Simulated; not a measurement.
# BrI2NLi6, a composed functional: a self-consistent calculation at fixed positions

Program: an electronic-structure code (development build), plane waves with its own PAW datasets. The cell is strained, with displaced atoms. It was generated, and needn't be a real material.

## Input

Lengths are in Å, energies in eV and positions fractional. Keys for the starting density, mixing and convergence are left out.

```yaml
crystal:
  lattice:
    - [0.002268, 4.589474, 4.57475]
    - [4.564507, -0.003353, 4.580372]
    - [4.56586, 4.596449, -0.004706]
  atoms:
    - { symbol: Br, position: [7.0e-06, 0.994783, 0.002647] }
    - { symbol: I, position: [0.742074, 0.754125, 0.746364] }
    - { symbol: I, position: [0.253586, 0.253178, 0.244847] }
    - { symbol: "N", position: [0.505321, 0.495179, 0.496129] }
    - { symbol: Li, position: [0.682582, 0.311634, 0.686606] }
    - { symbol: Li, position: [0.685935, 0.313047, 0.309985] }
    - { symbol: Li, position: [0.312546, 0.682572, 0.316267] }
    - { symbol: Li, position: [0.318366, 0.680406, 0.68476] }
    - { symbol: Li, position: [0.676421, 0.689088, 0.320345] }
    - { symbol: Li, position: [0.315694, 0.31224, 0.684683] }
kpoints:
  mp_grid: { grid: [4, 4, 4], shift: [0.0, 0.0, 0.5] }
magnetization:
  spin_polarized: false
scf:
  occupations: { method: fermi_dirac }
  lower_state_search: "off"
hamiltonian:
  pseudopotentials: { kind: paw }
  xc: { exchange: { slater: 0.29, b88: 0.71 }, correlation: lyp }
basis:
  ecutwfc: 420
```

## Result

- Free energy: -19285.0075 eV per cell, -1928.5007 eV per atom (its zero depends on the PAW datasets)
- Energy extrapolated to zero smearing: -19285.0075 eV per cell
- Valence electrons: 64
- k-points at the start of the run: 32
- Spin: not polarised

Electrons near each atom are the smooth valence density's integral over a sphere (radii in Å: Br 1.40, I 1.40, N 1.02, Li 1.40). The spheres may overlap, only waves up to 11 Å⁻¹ are summed, and the values aren't ionic charges.

| Atom | Electrons |
|---|---|
| Br 1 | 6.09 |
| I 2 | 15.14 |
| I 3 | 15.14 |
| N 4 | 5.16 |
| Li 5 | 3.51 |
| Li 6 | 3.55 |
| Li 7 | 3.45 |
| Li 8 | 3.48 |
| Li 9 | 3.58 |
| Li 10 | 3.47 |

Long-wave Fourier components of the smooth valence density, as its integral over the cell times exp(-iG·r), in electrons:

| h k l | d, Å | Re | Im |
|---|---|---|---|
| 0 0 1 | 5.293 | -5.09 | -0.19 |
| 0 1 0 | 5.291 | -5.06 | -0.04 |
| 1 1 1 | 5.286 | -4.31 | -0.10 |
| 1 0 0 | 5.282 | -6.41 | 0.10 |
| 1 0 1 | 4.595 | -11.1 | -1.20 |
| 1 1 0 | 4.580 | -11.1 | 0.51 |
| 0 1 1 | 4.564 | -11.2 | 0.05 |
| 0 1 -1 | 3.247 | 27.6 | -0.99 |
| 2 1 1 | 3.240 | 27.6 | 0.55 |
| 1 1 2 | 3.239 | 27.5 | 0.98 |
| 1 -1 0 | 3.237 | 27.6 | 0.63 |
| 1 2 1 | 3.233 | 27.4 | 0.31 |
| 1 0 -1 | 3.232 | 27.7 | -0.41 |
| 1 0 2 | 2.770 | 0.06 | -0.12 |

This state isn't known to be the ground state.
